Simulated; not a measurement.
# Re4Gd4Hg2, PBEsol: a self-consistent calculation at fixed positions

Program: an electronic-structure code (development build), plane waves with its own PAW datasets. The cell is a known structure type with other elements put in, at an estimated volume. It was generated, and needn't be a real material.

## Input

Lengths are in Å, energies in eV and positions fractional. Keys for the starting density, mixing and convergence are left out.

```yaml
crystal:
  lattice:
    - [0.0, 4.283718, 0.0]
    - [5.434928, -2.141859, 0.0]
    - [-0.390804, 2.141859, -9.062502]
  atoms:
    - { symbol: Re, position: [0.3495, 0.2641, 0.5651] }
    - { symbol: Re, position: [0.6505, 0.7359, 0.4349] }
    - { symbol: Gd, position: [0.18848, 0.27187, 0.89491] }
    - { symbol: Gd, position: [0.81152, 0.72813, 0.10509] }
    - { symbol: Gd, position: [0.99928, 0.67198, 0.67342] }
    - { symbol: Gd, position: [0.00072, 0.32802, 0.32658] }
    - { symbol: Hg, position: [0.2726, 0.9222, 0.377] }
    - { symbol: Hg, position: [0.7274, 0.0778, 0.623] }
    - { symbol: Re, position: [0.497, 0.8693, 0.8753] }
    - { symbol: Re, position: [0.503, 0.1307, 0.1247] }
kpoints:
  mp_grid: { grid: [5, 4, 2], shift: [0.0, 0.0, 0.5] }
magnetization:
  spin_polarized: false
scf:
  occupations: { method: fermi_dirac }
  lower_state_search: "off"
hamiltonian:
  pseudopotentials: { kind: paw }
  xc: pbesol
basis:
  ecutwfc: 420
```

## Result

- Free energy: -107162.3107 eV per cell, -10716.2311 eV per atom (its zero depends on the PAW datasets)
- Energy extrapolated to zero smearing: -107160.7608 eV per cell
- Valence electrons: 172
- k-points at the start of the run: 20
- Spin: not polarised

Electrons near each atom are the smooth valence density's integral over a sphere (radii in Å: Re 1.40, Gd 1.40, Hg 1.40). The spheres may overlap, only waves up to 11 Å⁻¹ are summed, and the values aren't ionic charges.

| Atom | Electrons |
|---|---|
| Re 1 | 13.93 |
| Re 2 | 13.93 |
| Gd 3 | 15.90 |
| Gd 4 | 15.90 |
| Gd 5 | 15.99 |
| Gd 6 | 15.99 |
| Hg 7 | 19.35 |
| Hg 8 | 19.35 |
| Re 9 | 13.62 |
| Re 10 | 13.62 |

Long-wave Fourier components of the smooth valence density, as its integral over the cell times exp(-iG·r), in electrons:

| h k l | d, Å | Re | Im |
|---|---|---|---|
| 0 0 1 | 9.062 | -21.9 | 0.00 |
| 0 1 0 | 5.430 | 26.7 | 0.00 |
| 0 1 -1 | 4.749 | -7.15 | 0.00 |
| 0 1 1 | 4.572 | -1.32 | 0.00 |
| 0 0 2 | 4.531 | 7.57 | 0.00 |
| 1 0 0 | 3.905 | -2.10 | 0.00 |
| 1 -1 1 | 3.905 | -2.10 | 0.00 |
| 1 0 1 | 3.879 | -3.90 | 0.00 |
| 1 -1 0 | 3.879 | -3.90 | 0.00 |
| 0 1 -2 | 3.555 | 6.18 | 0.00 |
| 0 1 2 | 3.408 | 4.07 | 0.00 |
| 1 0 -1 | 3.351 | -4.72 | 0.00 |
| 1 -1 2 | 3.351 | -4.72 | 0.00 |
| 1 0 2 | 3.303 | 18.3 | 0.00 |

This state isn't known to be the ground state.
